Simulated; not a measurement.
# Tm3BO, a composed functional: a self-consistent calculation at fixed positions

Program: an electronic-structure code (development build), plane waves with its own PAW datasets. The cell is a known structure type with other elements put in, at an estimated volume. It was generated, and needn't be a real material.

## Input

Lengths are in Å, energies in eV and positions fractional. Keys for the starting density, mixing and convergence are left out.

```yaml
crystal:
  lattice:
    - [4.45574508, 0.0, 0.0]
    - [0.0, 4.45574508, 0.0]
    - [0.0, 0.0, 4.45574508]
  atoms:
    - { symbol: Tm, position: [0.0, 0.5, 0.5] }
    - { symbol: Tm, position: [0.5, 0.0, 0.5] }
    - { symbol: Tm, position: [0.5, 0.5, 0.0] }
    - { symbol: B, position: [0.0, 0.0, 0.0] }
    - { symbol: O, position: [0.5, 0.5, 0.5] }
kpoints:
  mp_grid: { grid: [4, 4, 4], shift: [0.0, 0.0, 0.0] }
magnetization:
  spin_polarized: false
scf:
  occupations: { method: fermi_dirac, width: 0.0411 }
  lower_state_search: "off"
hamiltonian:
  pseudopotentials: { kind: paw }
  xc:
    exchange: { pbe: { weight: 1.0, kappa: 1.016, mu: 0.2713 } }
    correlation: { pbe: { weight: 1.0, beta: 0.0597 } }
basis:
  ecutwfc: 420
```

## Result

- Free energy: -39699.5785 eV per cell, -7939.9157 eV per atom (its zero depends on the PAW datasets)
- Energy extrapolated to zero smearing: -39699.4535 eV per cell
- Valence electrons: 78
- k-points at the start of the run: 10
- Spin: not polarised

Electrons near each atom are the smooth valence density's integral over a sphere (radii in Å: Tm 1.40, B 1.15, O 0.95). The spheres may overlap, only waves up to 11 Å⁻¹ are summed, and the values aren't ionic charges.

| Atom | Electrons |
|---|---|
| Tm 1 | 21.21 |
| Tm 2 | 21.21 |
| Tm 3 | 21.21 |
| B 4 | 2.14 |
| O 5 | 5.88 |

Long-wave Fourier components of the smooth valence density, as its integral over the cell times exp(-iG·r), in electrons:

| h k l | d, Å | Re | Im |
|---|---|---|---|
| 0 0 1 | 4.456 | -21.9 | 0.00 |
| 0 1 0 | 4.456 | -21.9 | 0.00 |
| 1 0 0 | 4.456 | -21.9 | 0.00 |
| 0 1 1 | 3.151 | -10.1 | 0.00 |
| 0 1 -1 | 3.151 | -10.1 | 0.00 |
| 1 0 1 | 3.151 | -10.1 | 0.00 |
| 1 0 -1 | 3.151 | -10.1 | 0.00 |
| 1 1 0 | 3.151 | -10.1 | 0.00 |
| 1 -1 0 | 3.151 | -10.1 | 0.00 |
| 1 1 1 | 2.572 | 39.9 | 0.00 |
| 1 1 -1 | 2.572 | 39.9 | 0.00 |
| 1 -1 1 | 2.572 | 39.9 | 0.00 |
| 1 -1 -1 | 2.572 | 39.9 | 0.00 |
| 0 0 2 | 2.228 | 42.7 | 0.00 |

This state isn't known to be the ground state.
